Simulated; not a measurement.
# Li2P2S6, a composed functional: a self-consistent calculation at fixed positions

Program: an electronic-structure code (development build), plane waves with its own PAW datasets. The cell is a known structure type with other elements put in, at an estimated volume, with no exact symmetry. It was generated, and needn't be a real material.

## Input

Lengths are in Å, energies in eV and positions fractional. Keys for the starting density, mixing and convergence are left out.

```yaml
crystal:
  lattice:
    - [5.39156919, 3.39796935, -0.11846605]
    - [5.35669395, -3.34264459, -0.02511472]
    - [3.73890619, 0.08960078, -5.27386453]
  atoms:
    - { symbol: Li, position: [0.258845, 0.740736, 0.002544] }
    - { symbol: Li, position: [0.740392, 0.293639, 0.992586] }
    - { symbol: P, position: [0.104733, 0.190249, 0.408038] }
    - { symbol: P, position: [0.836021, 0.841046, 0.590732] }
    - { symbol: S, position: [0.760145, 0.201839, 0.517745] }
    - { symbol: S, position: [0.208591, 0.751183, 0.514044] }
    - { symbol: S, position: [0.180952, 0.234474, 0.63703] }
    - { symbol: S, position: [0.820921, 0.771463, 0.320935] }
    - { symbol: S, position: [0.338809, 0.320075, 0.078224] }
    - { symbol: S, position: [0.665327, 0.702188, 0.945893] }
kpoints:
  mp_grid: { grid: [4, 4, 4], shift: [0.0, 0.0, 0.0] }
magnetization:
  spin_polarized: false
scf:
  occupations: { method: fermi_dirac, width: 0.0135 }
  lower_state_search: "off"
hamiltonian:
  pseudopotentials: { kind: paw }
  xc: { exchange: slater, correlation: pbe }
basis:
  ecutwfc: 420
```

## Result

- Free energy: -6940.3957 eV per cell, -694.0396 eV per atom (its zero depends on the PAW datasets)
- Energy extrapolated to zero smearing: -6940.3957 eV per cell
- Valence electrons: 52
- k-points at the start of the run: 36
- Spin: not polarised

Electrons near each atom are the smooth valence density's integral over a sphere (radii in Å: Li 1.40, P 1.39, S 1.32). The spheres may overlap, only waves up to 11 Å⁻¹ are summed, and the values aren't ionic charges.

| Atom | Electrons |
|---|---|
| Li 1 | 2.87 |
| Li 2 | 2.89 |
| P 3 | 6.00 |
| P 4 | 6.09 |
| S 5 | 5.81 |
| S 6 | 5.40 |
| S 7 | 5.47 |
| S 8 | 5.34 |
| S 9 | 5.60 |
| S 10 | 5.61 |

Long-wave Fourier components of the smooth valence density, as its integral over the cell times exp(-iG·r), in electrons:

| h k l | d, Å | Re | Im |
|---|---|---|---|
| 0 1 0 | 5.343 | 1.52 | 0.29 |
| 1 0 0 | 5.305 | 4.88 | 0.91 |
| 0 0 1 | 5.222 | -6.54 | -0.37 |
| 1 1 1 | 5.148 | 0.62 | -0.60 |
| 1 0 1 | 4.731 | -10.5 | 0.15 |
| 0 1 1 | 4.600 | -6.60 | 2.03 |
| 1 1 0 | 4.343 | -1.87 | 1.91 |
| 1 -1 0 | 3.369 | 6.25 | 1.43 |
| 1 1 2 | 3.231 | 12.3 | -0.37 |
| 0 1 -1 | 3.225 | -6.13 | 0.61 |
| 2 1 1 | 3.174 | 6.62 | -0.60 |
| 1 0 -1 | 3.167 | -7.66 | 0.33 |
| 1 2 1 | 3.149 | 4.91 | -1.44 |
| 1 -1 1 | 2.867 | -0.83 | -2.17 |

This state isn't known to be the ground state.
